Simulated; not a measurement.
# K2F6RhNa, a composed functional: a self-consistent calculation at fixed positions

Program: an electronic-structure code (development build), plane waves with its own PAW datasets. The cell is strained, with displaced atoms. It was generated, and needn't be a real material.

## Input

Lengths are in Å, energies in eV and positions fractional. Keys for the starting density, mixing and convergence are left out.

```yaml
crystal:
  lattice:
    - [-0.078545, 4.150961, 3.897421]
    - [4.023256, -0.058576, 3.877452]
    - [3.990949, 4.098684, -0.026268]
  atoms:
    - { symbol: K, position: [0.252934, 0.257022, 0.223462] }
    - { symbol: K, position: [0.779639, 0.734945, 0.737428] }
    - { symbol: F, position: [0.806054, 0.244536, 0.186207] }
    - { symbol: F, position: [0.217956, 0.762397, 0.266407] }
    - { symbol: F, position: [0.201569, 0.759847, 0.793655] }
    - { symbol: F, position: [0.762445, 0.225931, 0.779879] }
    - { symbol: F, position: [0.227344, 0.267622, 0.764873] }
    - { symbol: F, position: [0.760789, 0.748291, 0.261926] }
    - { symbol: Rh, position: [0.010432, 0.020357, 0.005878] }
    - { symbol: Na, position: [0.484533, 0.482075, 0.508786] }
kpoints:
  mp_grid: { grid: [2, 2, 2], shift: [0, 0, 0] }
magnetization:
  spin_polarized: false
scf:
  occupations: { method: fermi_dirac }
hamiltonian:
  pseudopotentials: { kind: paw }
  xc: { exchange: pbesol, correlation: pbesol, exx: { coeff: 0.135 } }
basis:
  ecutwfc: 420
```

## Result

The hybrid ran on the mesh above. Its free energy and density were then corrected to a 4×4×4 mesh, by adding the change that a PBEsol run showed between the two meshes.

- Free energy: -15681.7851 eV per cell, -1568.1785 eV per atom (its zero depends on the PAW datasets)
- Valence electrons: 86
- k-points at the start of the run: 8
- Spin: not polarised

Electrons near each atom are the smooth valence density's integral over a sphere (radii in Å: K 1.40, F 0.96, Rh 1.40, Na 1.40). The spheres may overlap, only waves up to 11 Å⁻¹ are summed, and the values aren't ionic charges.

| Atom | Electrons |
|---|---|
| K 1 | 7.86 |
| K 2 | 7.87 |
| F 3 | 7.01 |
| F 4 | 6.76 |
| F 5 | 6.78 |
| F 6 | 6.74 |
| F 7 | 6.86 |
| F 8 | 6.73 |
| Rh 9 | 18.01 |
| Na 10 | 8.99 |

Long-wave Fourier components of the smooth valence density, as its integral over the cell times exp(-iG·r), in electrons:

| h k l | d, Å | Re | Im |
|---|---|---|---|
| 1 0 0 | 4.709 | 14.4 | -1.71 |
| 0 1 0 | 4.677 | 6.18 | -2.38 |
| 0 0 1 | 4.633 | 11.3 | 0.21 |
| 1 1 1 | 4.591 | 6.79 | -4.20 |
| 1 0 1 | 4.153 | 20.3 | -0.34 |
| 0 1 1 | 4.045 | 20.6 | -7.09 |
| 1 1 0 | 3.900 | 18.9 | 0.98 |
| 1 -1 0 | 2.938 | 16.7 | 0.04 |
| 1 1 2 | 2.859 | 15.9 | -1.17 |
| 0 1 -1 | 2.846 | 15.1 | -3.84 |
| 2 1 1 | 2.841 | 14.7 | -1.37 |
| 1 0 -1 | 2.824 | 17.2 | 0.18 |
| 1 2 1 | 2.792 | 14.5 | 0.21 |
| 2 0 1 | 2.503 | 2.92 | -2.15 |

This state isn't known to be the ground state.
